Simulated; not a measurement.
# F6CrHg, a composed functional: a self-consistent calculation at fixed positions

Program: an electronic-structure code (development build), plane waves with its own PAW datasets. The cell is disordered. It was generated, and needn't be a real material.

## Input

Lengths are in Å, energies in eV and positions fractional. Keys for the starting density, mixing and convergence are left out.

```yaml
crystal:
  lattice:
    - [4.984355, -1.122025, -0.426812]
    - [-0.331823, 5.329878, 0.110707]
    - [0.983914, -0.251413, 4.152876]
  atoms:
    - { symbol: F, position: [0.191675, 0.294391, 0.688238] }
    - { symbol: F, position: [0.057065, 0.211082, 0.202112] }
    - { symbol: F, position: [0.566063, 0.307728, 0.806544] }
    - { symbol: F, position: [0.29558, 0.68583, 0.799674] }
    - { symbol: F, position: [0.469235, 0.514694, 0.354245] }
    - { symbol: F, position: [0.003768, 0.63547, 0.181517] }
    - { symbol: Cr, position: [0.449793, 0.003421, 0.308219] }
    - { symbol: Hg, position: [0.84536, 0.828968, 0.723732] }
kpoints:
  mp_grid: { grid: [4, 4, 4], shift: [0.0, 0.5, 0.5] }
magnetization:
  spin_polarized: false
scf:
  occupations: { method: cold, width: 0.2034 }
  lower_state_search: "off"
hamiltonian:
  pseudopotentials: { kind: paw }
  xc: { exchange: pbe, correlation: lda }
basis:
  ecutwfc: 420
```

## Result

- Free energy: -22201.8561 eV per cell, -2775.2320 eV per atom (its zero depends on the PAW datasets)
- Energy extrapolated to zero smearing: -22201.8442 eV per cell
- Valence electrons: 76
- k-points at the start of the run: 32
- Spin: not polarised

Electrons near each atom are the smooth valence density's integral over a sphere (radii in Å: F 0.96, Cr 1.40, Hg 1.40). The spheres may overlap, only waves up to 11 Å⁻¹ are summed, and the values aren't ionic charges.

| Atom | Electrons |
|---|---|
| F 1 | 6.45 |
| F 2 | 6.49 |
| F 3 | 6.53 |
| F 4 | 6.53 |
| F 5 | 6.51 |
| F 6 | 6.53 |
| Cr 7 | 12.24 |
| Hg 8 | 18.18 |

Long-wave Fourier components of the smooth valence density, as its integral over the cell times exp(-iG·r), in electrons:

| h k l | d, Å | Re | Im |
|---|---|---|---|
| 0 1 0 | 5.127 | 3.66 | 7.16 |
| 1 0 0 | 4.868 | -0.87 | -3.18 |
| 0 0 1 | 4.223 | -3.98 | 5.95 |
| 1 -1 0 | 4.148 | 10.0 | -1.40 |
| 1 0 1 | 3.451 | -2.60 | 6.18 |
| 0 1 -1 | 3.275 | 4.61 | 1.26 |
| 0 1 1 | 3.244 | -10.5 | -1.78 |
| 1 -1 1 | 3.178 | -6.84 | 14.8 |
| 1 1 0 | 3.125 | -9.56 | 12.0 |
| 1 0 -1 | 2.980 | 14.0 | -4.67 |
| 1 -1 -1 | 2.780 | -4.50 | -17.2 |
| 1 1 1 | 2.626 | -12.5 | 6.24 |
| 1 -2 0 | 2.581 | -6.76 | 0.56 |
| 0 2 0 | 2.563 | -8.94 | 2.93 |

This state isn't known to be the ground state.
